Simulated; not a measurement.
# YOs2Si2, PBEsol with spin-orbit coupling: a self-consistent calculation at fixed positions

Program: an electronic-structure code (development build), plane waves with its own PAW datasets. The cell is strained, with displaced atoms. It was generated, and needn't be a real material.

## Input

Lengths are in Å, energies in eV and positions fractional. Keys for the starting density, mixing and convergence are left out.

```yaml
crystal:
  lattice:
    - [-0.060264, 4.142795, 0.024508]
    - [4.253963, -0.060264, -0.069657]
    - [2.178465, 2.012549, -5.009968]
  atoms:
    - { symbol: "Y", position: [0.986019, 0.984247, 0.009961] }
    - { symbol: Os, position: [0.777928, 0.267986, 0.491258], spin: 2, spin_axis: [0.37418, 0.34568, -0.86052] }
    - { symbol: Os, position: [0.233921, 0.770276, 0.515369], spin: 2, spin_axis: [0.37418, 0.34568, -0.86052] }
    - { symbol: Si, position: [0.367597, 0.358049, 0.262882] }
    - { symbol: Si, position: [0.627224, 0.624588, 0.733366] }
kpoints:
  mp_grid: { grid: [5, 5, 4], shift: [0.5, 0.0, 0.5] }
magnetization:
  noncollinear: true
  spin_orbit: true
scf:
  occupations: { method: fermi_dirac, width: 0.1101 }
hamiltonian:
  pseudopotentials: { kind: paw_fr }
  xc: pbesol
basis:
  ecutwfc: 420
```

## Result

- Free energy: -27601.3863 eV per cell, -5520.2773 eV per atom (its zero depends on the PAW datasets)
- Energy extrapolated to zero smearing: -27601.3277 eV per cell
- Valence electrons: 51
- k-points at the start of the run: 100
- Spin: spinor wavefunctions, with every site's spin moment under 0.01 μB

Electrons near each atom are the smooth valence density's integral over a sphere (radii in Å: Y 1.40, Os 1.40, Si 1.40). The spheres may overlap, only waves up to 11 Å⁻¹ are summed, and the values aren't ionic charges.

| Atom | Electrons |
|---|---|
| Y 1 | 8.81 |
| Os 2 | 15.10 |
| Os 3 | 15.13 |
| Si 4 | 4.04 |
| Si 5 | 4.03 |

Long-wave Fourier components of the smooth valence density, as its integral over the cell times exp(-iG·r), in electrons:

| h k l | d, Å | Re | Im |
|---|---|---|---|
| 0 0 1 | 4.985 | -18.3 | 0.02 |
| 0 1 1 | 3.957 | 2.32 | 0.36 |
| 0 1 0 | 3.865 | 4.35 | 0.53 |
| 1 0 0 | 3.840 | 7.26 | 0.43 |
| 1 0 1 | 3.810 | 2.85 | 0.19 |
| 1 -1 0 | 3.009 | -10.6 | -1.68 |
| 1 1 1 | 2.925 | -10.4 | 4.02 |
| 0 1 2 | 2.660 | 8.15 | -0.43 |
| 1 -1 -1 | 2.612 | 19.2 | 1.80 |
| 1 0 -1 | 2.606 | 2.07 | 0.73 |
| 1 0 2 | 2.578 | 5.12 | -0.10 |
| 0 1 -1 | 2.578 | 6.30 | 0.64 |
| 1 -1 1 | 2.542 | 18.8 | 0.64 |
| 1 1 2 | 2.539 | 18.6 | -2.74 |

This state isn't known to be the ground state.
